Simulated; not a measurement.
# B4Tm2, PBE with spin-orbit coupling: a self-consistent calculation at fixed positions

Program: an electronic-structure code (development build), plane waves with its own PAW datasets. The cell matches entry 1510846 of the Crystallography Open Database, at 1.036 times its volume per atom.

## Input

Lengths are in Å, energies in eV and positions fractional. Keys for the starting density, mixing and convergence are left out.

```yaml
crystal:
  lattice:
    - [1.64767607, 2.85385406, 0.0]
    - [-1.64767607, 2.85385406, 3.79107636]
    - [3.29535213, 0.0, 3.79107636]
  atoms:
    - { symbol: B, position: [0.25, 0.4167, 0.0833] }
    - { symbol: B, position: [0.75, 0.9167, 0.5833] }
    - { symbol: B, position: [0.24995, 0.08335, 0.41665] }
    - { symbol: B, position: [0.74995, 0.58335, 0.91665] }
    - { symbol: Tm, position: [0.0, 0.0, 0.0], spin: 2, spin_axis: [0.5, 0.86603, 0.0] }
    - { symbol: Tm, position: [0.5, 0.5, 0.5], spin: 2, spin_axis: [0.5, 0.86603, 0.0] }
kpoints:
  mp_grid: { grid: [6, 4, 4], shift: [0.0, 0.0, 0.0] }
magnetization:
  noncollinear: true
  spin_orbit: true
scf:
  occupations: { method: fermi_dirac }
hamiltonian:
  pseudopotentials: { kind: paw_fr }
  xc: pbe
basis:
  ecutwfc: 420
```

## Result

- Free energy: -26480.1280 eV per cell, -4413.3547 eV per atom (its zero depends on the PAW datasets)
- Energy extrapolated to zero smearing: -26479.9270 eV per cell
- Valence electrons: 58
- k-points at the start of the run: 96
- Spin: spinor wavefunctions
- Total spin moment of the cell: about (-0.1, -0.1, -2.4) μB

Electrons near each atom are the smooth valence density's integral over a sphere (radii in Å: B 1.15, Tm 1.40). The spheres may overlap, only waves up to 11 Å⁻¹ are summed, and the values aren't ionic charges. The spin moments are the program's own, under a smooth weight round each atom that overlaps its neighbours', so an atom can show some of a neighbour's spin and they needn't add up to the total.

| Atom | Electrons | Spin moment (x, y, z), μB |
|---|---|---|
| B 1 | 2.90 | 0.00, 0.00, -0.01 |
| B 2 | 2.90 | 0.00, 0.00, -0.01 |
| B 3 | 2.90 | 0.00, 0.00, -0.01 |
| B 4 | 2.90 | 0.00, 0.00, -0.01 |
| Tm 5 | 21.02 | -0.03, -0.06, -1.19 |
| Tm 6 | 21.02 | -0.03, -0.06, -1.19 |

Long-wave Fourier components of the smooth valence density, as its integral over the cell times exp(-iG·r), in electrons:

| h k l | d, Å | Re | Im |
|---|---|---|---|
| 0 1 1 | 3.791 | 27.9 | 0.00 |
| 1 0 1 | 2.854 | 27.8 | 0.00 |
| 0 1 -1 | 2.854 | 27.8 | 0.00 |
| 1 1 0 | 2.854 | 27.8 | 0.00 |
| 1 1 2 | 2.280 | 27.5 | 0.00 |
| 1 -1 0 | 2.280 | 27.5 | 0.00 |
| 0 2 0 | 2.280 | 27.5 | 0.00 |
| 0 0 2 | 2.280 | 27.5 | 0.00 |
| 1 0 -1 | 2.280 | 27.5 | 0.00 |
| 1 2 1 | 2.280 | 27.5 | 0.00 |
| 0 2 2 | 1.895 | 23.1 | 0.00 |
| 1 -1 2 | 1.648 | 18.8 | 0.00 |
| 2 1 1 | 1.648 | 18.8 | 0.00 |
| 1 2 -1 | 1.648 | 18.8 | 0.00 |

This state isn't known to be the ground state. An open f shell has many self-consistent states, and a run often ends in a higher one.
